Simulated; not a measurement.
# Ba2O6MnW, r2SCAN: a self-consistent calculation at fixed positions

Program: an electronic-structure code (development build), plane waves with its own PAW datasets. The cell is a slab in vacuum. It was generated, and needn't be a real material.

## Input

Lengths are in Å, energies in eV and positions fractional. Keys for the starting density, mixing and convergence are left out.

```yaml
crystal:
  lattice:
    - [5.839155, 0.0, 0.0]
    - [-2.797579, -9.464142, 0.0]
    - [0.0, 0.0, 19.07265639]
  atoms:
    - { symbol: Ba, position: [0.065652, 0.527551, 0.5227926], spin: 0.0 }
    - { symbol: Ba, position: [0.703376, 0.813346, 0.44566419], spin: 0.0 }
    - { symbol: O, position: [0.200317, 0.303997, 0.45156808], spin: 0.0 }
    - { symbol: O, position: [0.21542, 0.800491, 0.45171301], spin: 0.0 }
    - { symbol: O, position: [0.57109, 0.025874, 0.50966256], spin: 0.0 }
    - { symbol: O, position: [0.595546, 0.54181, 0.51472729], spin: 0.0 }
    - { symbol: O, position: [0.709725, 0.313683, 0.44821211], spin: 0.0 }
    - { symbol: O, position: [0.065445, 0.032008, 0.5164612], spin: 0.0 }
    - { symbol: Mn, position: [0.901621, 0.17162, 0.48912371], spin: 4.5 }
    - { symbol: W, position: [0.234514, 0.872949, 0.55433581], spin: 1.0 }
kpoints:
  mp_grid: { grid: [3, 2, 1], shift: [0.5, 0.5, 0.0] }
magnetization:
  spin_polarized: true
scf:
  occupations: { method: gaussian, width: 0.1078 }
hamiltonian:
  pseudopotentials: { kind: paw }
  xc: r2scan
efield:
  axis: 3
  dipole_correction: true
basis:
  ecutwfc: 500
```

## Result

- Free energy: -29632.3146 eV per cell, -2963.2315 eV per atom (its zero depends on the PAW datasets)
- Energy extrapolated to zero smearing: -29632.3016 eV per cell
- Valence electrons: 85
- k-points at the start of the run: 3
- Spin: collinear
- Total spin moment of the cell: about 5.0 μB

Electrons near each atom are the smooth valence density's integral over a sphere (radii in Å: Ba 1.40, O 0.95, Mn 1.40, W 1.40). The spheres may overlap, only waves up to 11 Å⁻¹ are summed, and the values aren't ionic charges. The spin moments are the program's own, from other spheres that don't overlap.

| Atom | Electrons | Spin moment, μB |
|---|---|---|
| Ba 1 | 7.32 | 0.06 |
| Ba 2 | 7.31 | 0.01 |
| O 3 | 5.37 | -0.68 |
| O 4 | 5.55 | 0.05 |
| O 5 | 5.53 | -0.04 |
| O 6 | 5.35 | -0.84 |
| O 7 | 5.30 | -0.95 |
| O 8 | 5.57 | -0.04 |
| Mn 9 | 14.24 | 3.46 |
| W 10 | 11.98 | 1.28 |

Long-wave Fourier components of the smooth valence density, as the integral over the cell of the density times exp(-iG·r), in electrons:

| h k l | d, Å | Re | Im |
|---|---|---|---|
| 0 0 1 | 19.073 | -81.4 | -2.25 |
| 0 0 2 | 9.536 | 71.4 | 4.19 |
| 0 1 0 | 9.464 | 14.0 | 0.00 |
| 0 1 1 | 8.478 | -16.9 | 2.38 |
| 0 1 -1 | 8.478 | -10.0 | -0.65 |
| 0 1 2 | 6.718 | 18.1 | -5.84 |
| 0 1 -2 | 6.718 | 5.43 | -0.40 |
| 0 0 3 | 6.358 | -57.1 | -5.49 |
| 1 0 0 | 5.600 | 12.7 | -2.02 |
| 1 -1 0 | 5.559 | -9.55 | 5.68 |
| 1 0 1 | 5.373 | -7.68 | 1.98 |
| 1 0 -1 | 5.373 | -17.1 | 0.96 |
| 1 -1 1 | 5.337 | 13.0 | -8.49 |
| 1 -1 -1 | 5.337 | 4.99 | -3.50 |

This state isn't known to be the ground state.
